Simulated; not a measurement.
# P4In4, r2SCAN: a self-consistent calculation at fixed positions

Program: an electronic-structure code (development build), plane waves with its own PAW datasets. The cell is strained, with displaced atoms. It was generated, and needn't be a real material.

## Input

Lengths are in Å, energies in eV and positions fractional. Keys for the starting density, mixing and convergence are left out.

```yaml
crystal:
  lattice:
    - [-5.810468, 0.011571, -0.08626]
    - [0.08626, -0.065449, 5.880654]
    - [2.850533, 5.859458, -2.962646]
  atoms:
    - { symbol: P, position: [0.787617, 0.780498, 0.522009] }
    - { symbol: P, position: [0.23841, 0.231565, 0.482181] }
    - { symbol: P, position: [0.983662, 0.451931, 0.940071] }
    - { symbol: P, position: [0.506678, 0.983731, 0.973044] }
    - { symbol: In, position: [0.004842, 0.024224, 0.973434] }
    - { symbol: In, position: [0.462361, 0.520673, 0.999433] }
    - { symbol: In, position: [0.737055, 0.259272, 0.44591] }
    - { symbol: In, position: [0.229847, 0.758642, 0.486476] }
kpoints:
  mp_grid: { grid: [4, 4, 3], shift: [0.0, 0.5, 0.5] }
magnetization:
  spin_polarized: false
scf:
  occupations: { method: fermi_dirac }
  lower_state_search: "off"
hamiltonian:
  pseudopotentials: { kind: paw }
  xc: r2scan
basis:
  ecutwfc: 500
```

## Result

- Free energy: -25483.2101 eV per cell, -3185.4013 eV per atom (its zero depends on the PAW datasets)
- Energy extrapolated to zero smearing: -25483.1391 eV per cell
- Valence electrons: 72
- k-points at the start of the run: 24
- Spin: not polarised

Electrons near each atom are the smooth valence density's integral over a sphere (radii in Å: P 1.39, In 1.40). The spheres may overlap, only waves up to 11 Å⁻¹ are summed, and the values aren't ionic charges.

| Atom | Electrons |
|---|---|
| P 1 | 4.30 |
| P 2 | 4.21 |
| P 3 | 4.27 |
| P 4 | 4.28 |
| In 5 | 11.31 |
| In 6 | 11.24 |
| In 7 | 11.24 |
| In 8 | 11.25 |

Long-wave Fourier components of the smooth valence density, as its integral over the cell times exp(-iG·r), in electrons:

| h k l | d, Å | Re | Im |
|---|---|---|---|
| 0 0 1 | 5.831 | 0.25 | -0.53 |
| 0 1 -1 | 5.296 | 1.99 | -2.58 |
| 1 0 0 | 5.207 | 1.88 | -2.28 |
| 0 1 0 | 5.202 | 1.19 | -0.98 |
| 1 0 -1 | 5.192 | -3.28 | -4.33 |
| 1 -1 0 | 4.194 | -0.36 | 2.29 |
| 1 1 -1 | 4.072 | -0.28 | 0.41 |
| 1 -1 1 | 3.435 | 22.1 | 11.3 |
| 1 -1 -1 | 3.375 | 23.8 | 3.82 |
| 1 1 -2 | 3.359 | 21.4 | -7.32 |
| 1 1 0 | 3.318 | 24.1 | -0.34 |
| 0 1 -2 | 3.276 | -4.77 | -0.34 |
| 1 0 1 | 3.236 | 0.38 | 0.46 |
| 1 0 -2 | 3.226 | 3.16 | -6.51 |

This state isn't known to be the ground state.
